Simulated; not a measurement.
# Ni4I8, PBE: a self-consistent calculation at fixed positions

Program: an electronic-structure code (development build), plane waves with its own PAW datasets. The cell is disordered. It was generated, and needn't be a real material.

## Input

Lengths are in Å, energies in eV and positions fractional. Keys for the starting density, mixing and convergence are left out.

```yaml
crystal:
  lattice:
    - [7.99126, 0.819952, 0.043658]
    - [0.951097, 6.928484, 1.460255]
    - [-0.009895, 0.158637, 6.94929]
  atoms:
    - { symbol: Ni, position: [0.855267, 0.287623, 0.902783] }
    - { symbol: Ni, position: [0.154587, 0.519809, 0.847061] }
    - { symbol: Ni, position: [0.074549, 0.968783, 0.684991] }
    - { symbol: Ni, position: [0.421907, 0.885727, 0.498193] }
    - { symbol: I, position: [0.505599, 0.611164, 0.936242] }
    - { symbol: I, position: [0.304925, 0.377571, 0.288599] }
    - { symbol: I, position: [0.636521, 0.171693, 0.595883] }
    - { symbol: I, position: [0.094182, 0.937147, 0.238646] }
    - { symbol: I, position: [0.390287, 0.089804, 0.967904] }
    - { symbol: I, position: [0.885621, 0.40171, 0.309041] }
    - { symbol: I, position: [0.788289, 0.847528, 0.009905] }
    - { symbol: I, position: [0.813817, 0.711748, 0.592655] }
kpoints:
  mp_grid: { grid: [3, 3, 3], shift: [0.0, 0.5, 0.5] }
magnetization:
  spin_polarized: false
scf:
  occupations: { method: fermi_dirac }
  lower_state_search: "off"
hamiltonian:
  pseudopotentials: { kind: paw }
  xc: pbe
basis:
  ecutwfc: 420
```

## Result

- Free energy: -83450.8808 eV per cell, -6954.2401 eV per atom (its zero depends on the PAW datasets)
- Energy extrapolated to zero smearing: -83450.4679 eV per cell
- Valence electrons: 208
- k-points at the start of the run: 14
- Spin: not polarised

Electrons near each atom are the smooth valence density's integral over a sphere (radii in Å: Ni 1.38, I 1.40). The spheres may overlap, only waves up to 11 Å⁻¹ are summed, and the values aren't ionic charges.

| Atom | Electrons |
|---|---|
| Ni 1 | 16.88 |
| Ni 2 | 16.87 |
| Ni 3 | 16.85 |
| Ni 4 | 16.86 |
| I 5 | 14.98 |
| I 6 | 14.99 |
| I 7 | 14.98 |
| I 8 | 14.96 |
| I 9 | 14.98 |
| I 10 | 14.96 |
| I 11 | 15.00 |
| I 12 | 14.98 |

Long-wave Fourier components of the smooth valence density, as its integral over the cell times exp(-iG·r), in electrons:

| h k l | d, Å | Re | Im |
|---|---|---|---|
| 1 0 0 | 7.804 | 11.8 | 2.22 |
| 0 0 1 | 6.763 | 10.6 | 19.8 |
| 0 1 0 | 6.760 | 12.7 | 1.95 |
| 1 1 0 | 5.841 | -4.55 | -6.53 |
| 0 1 1 | 5.453 | -25.2 | -0.42 |
| 1 0 -1 | 5.239 | 15.2 | -1.31 |
| 1 0 1 | 4.992 | -9.05 | -1.41 |
| 1 1 1 | 4.827 | -6.11 | 10.2 |
| 1 -1 0 | 4.598 | -5.27 | -4.94 |
| 0 1 -1 | 4.309 | -8.10 | -12.8 |
| 1 -1 -1 | 4.181 | 19.2 | 29.4 |
| 1 1 -1 | 4.102 | 8.20 | -1.91 |
| 2 0 0 | 3.902 | -1.66 | 23.0 |
| 2 1 0 | 3.791 | 28.2 | -2.81 |

This state isn't known to be the ground state.
